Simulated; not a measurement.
# Mg4F8, a composed functional: a self-consistent calculation at fixed positions

Program: an electronic-structure code (development build), plane waves with its own PAW datasets. The cell is strained, with displaced atoms. It was generated, and needn't be a real material.

## Input

Lengths are in Å, energies in eV and positions fractional. Keys for the starting density, mixing and convergence are left out.

```yaml
crystal:
  lattice:
    - [4.749473, 0.004253, 1.0e-06]
    - [0.004253, 4.75281, 0.002369]
    - [1.0e-06, 0.002369, 4.755691]
  atoms:
    - { symbol: Mg, position: [0.971758, 0.001906, 0.997041] }
    - { symbol: Mg, position: [0.5354, 0.002329, 0.510563] }
    - { symbol: Mg, position: [0.504185, 0.501962, 0.054283] }
    - { symbol: Mg, position: [0.036013, 0.526479, 0.492617] }
    - { symbol: F, position: [0.373114, 0.33956, 0.367991] }
    - { symbol: F, position: [0.140086, 0.645101, 0.837328] }
    - { symbol: F, position: [0.899975, 0.13747, 0.682563] }
    - { symbol: F, position: [0.630638, 0.826678, 0.155099] }
    - { symbol: F, position: [0.657499, 0.653197, 0.685331] }
    - { symbol: F, position: [0.834764, 0.337975, 0.150431] }
    - { symbol: F, position: [0.163838, 0.903402, 0.348229] }
    - { symbol: F, position: [0.373982, 0.144037, 0.821147] }
kpoints:
  mp_grid: { grid: [4, 4, 4], shift: [0.0, 0.5, 0.0] }
magnetization:
  spin_polarized: false
scf:
  occupations: { method: fermi_dirac }
  lower_state_search: "off"
hamiltonian:
  pseudopotentials: { kind: paw }
  xc: { exchange: b88, correlation: pbe }
basis:
  ecutwfc: 420
```

## Result

- Free energy: -14198.1421 eV per cell, -1183.1785 eV per atom (its zero depends on the PAW datasets)
- Energy extrapolated to zero smearing: -14198.1421 eV per cell
- Valence electrons: 96
- k-points at the start of the run: 32
- Spin: not polarised

Electrons near each atom are the smooth valence density's integral over a sphere (radii in Å: Mg 1.40, F 0.96). The spheres may overlap, only waves up to 11 Å⁻¹ are summed, and the values aren't ionic charges.

| Atom | Electrons |
|---|---|
| Mg 1 | 10.91 |
| Mg 2 | 10.56 |
| Mg 3 | 11.03 |
| Mg 4 | 10.02 |
| F 5 | 6.87 |
| F 6 | 6.83 |
| F 7 | 6.88 |
| F 8 | 6.88 |
| F 9 | 6.81 |
| F 10 | 6.85 |
| F 11 | 6.82 |
| F 12 | 6.83 |

Long-wave Fourier components of the smooth valence density, as its integral over the cell times exp(-iG·r), in electrons:

| h k l | d, Å | Re | Im |
|---|---|---|---|
| 0 0 1 | 4.756 | -0.16 | 0.24 |
| 0 1 0 | 4.753 | 2.16 | 0.10 |
| 1 0 0 | 4.750 | -1.24 | 1.39 |
| 0 1 1 | 3.363 | -1.88 | 3.33 |
| 1 1 0 | 3.363 | 0.74 | 1.64 |
| 1 0 -1 | 3.361 | 0.05 | 1.00 |
| 1 0 1 | 3.361 | 0.61 | 9.23 |
| 0 1 -1 | 3.360 | -0.46 | -2.09 |
| 1 -1 0 | 3.357 | 2.69 | 1.26 |
| 1 1 1 | 2.747 | 17.4 | -7.71 |
| 1 1 -1 | 2.745 | 22.1 | 0.30 |
| 1 -1 -1 | 2.743 | 17.5 | 3.15 |
| 1 -1 1 | 2.741 | 15.5 | -0.30 |
| 0 0 2 | 2.378 | 7.07 | -2.88 |

This state isn't known to be the ground state.
